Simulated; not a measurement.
# Y2Cu2O2S2, r2SCAN: a self-consistent calculation at fixed positions

Program: an electronic-structure code (development build), plane waves with its own PAW datasets. The cell is a known structure type with other elements put in, then strained and with its atoms displaced. It was generated, and needn't be a real material.

## Input

Lengths are in Å, energies in eV and positions fractional. Keys for the starting density, mixing and convergence are left out.

```yaml
crystal:
  lattice:
    - [3.970239, -0.028996, 0.042324]
    - [-0.028996, 3.942781, -0.005296]
    - [0.091008, -0.011387, 8.192898]
  atoms:
    - { symbol: "Y", position: [0.251164, 0.25561, 0.146757] }
    - { symbol: "Y", position: [0.753003, 0.749405, 0.855031] }
    - { symbol: Cu, position: [0.248308, 0.738792, 0.500517] }
    - { symbol: Cu, position: [0.754035, 0.253504, 0.49817] }
    - { symbol: O, position: [0.244187, 0.751366, 0.99902] }
    - { symbol: O, position: [0.745976, 0.248233, 0.00014] }
    - { symbol: S, position: [0.247572, 0.247195, 0.663824] }
    - { symbol: S, position: [0.75319, 0.759757, 0.33409] }
kpoints:
  mp_grid: { grid: [5, 5, 3], shift: [0.0, 0.0, 0.0] }
magnetization:
  spin_polarized: false
scf:
  occupations: { method: fermi_dirac }
  lower_state_search: "off"
hamiltonian:
  pseudopotentials: { kind: paw }
  xc: r2scan
basis:
  ecutwfc: 500
```

## Result

- Free energy: -23943.0536 eV per cell, -2992.8817 eV per atom (its zero depends on the PAW datasets)
- Energy extrapolated to zero smearing: -23943.0536 eV per cell
- Valence electrons: 84
- k-points at the start of the run: 38
- Spin: not polarised

Electrons near each atom are the smooth valence density's integral over a sphere (radii in Å: Y 1.40, Cu 1.40, O 0.95, S 1.32). The spheres may overlap, only waves up to 11 Å⁻¹ are summed, and the values aren't ionic charges.

| Atom | Electrons |
|---|---|
| Y 1 | 8.77 |
| Y 2 | 8.79 |
| Cu 3 | 18.64 |
| Cu 4 | 18.64 |
| O 5 | 5.73 |
| O 6 | 5.73 |
| S 7 | 5.47 |
| S 8 | 5.48 |

Long-wave Fourier components of the smooth valence density, as its integral over the cell times exp(-iG·r), in electrons:

| h k l | d, Å | Re | Im |
|---|---|---|---|
| 0 0 1 | 8.191 | -18.5 | -0.22 |
| 0 0 2 | 4.096 | 35.9 | 0.32 |
| 1 0 0 | 3.969 | 0.87 | 0.00 |
| 0 1 0 | 3.942 | -1.36 | -0.04 |
| 1 0 1 | 3.603 | -4.17 | 0.21 |
| 0 1 -1 | 3.556 | 5.42 | 0.11 |
| 0 1 1 | 3.549 | -2.90 | 0.16 |
| 1 0 -1 | 3.542 | 3.09 | -0.01 |
| 1 0 2 | 2.882 | -13.8 | 0.19 |
| 0 1 -2 | 2.844 | 12.0 | -0.21 |
| 0 1 2 | 2.837 | -14.5 | 0.26 |
| 1 0 -2 | 2.820 | 14.4 | -0.09 |
| 1 -1 0 | 2.818 | -22.7 | 0.76 |
| 1 1 0 | 2.777 | 22.7 | 1.15 |

This state isn't known to be the ground state.
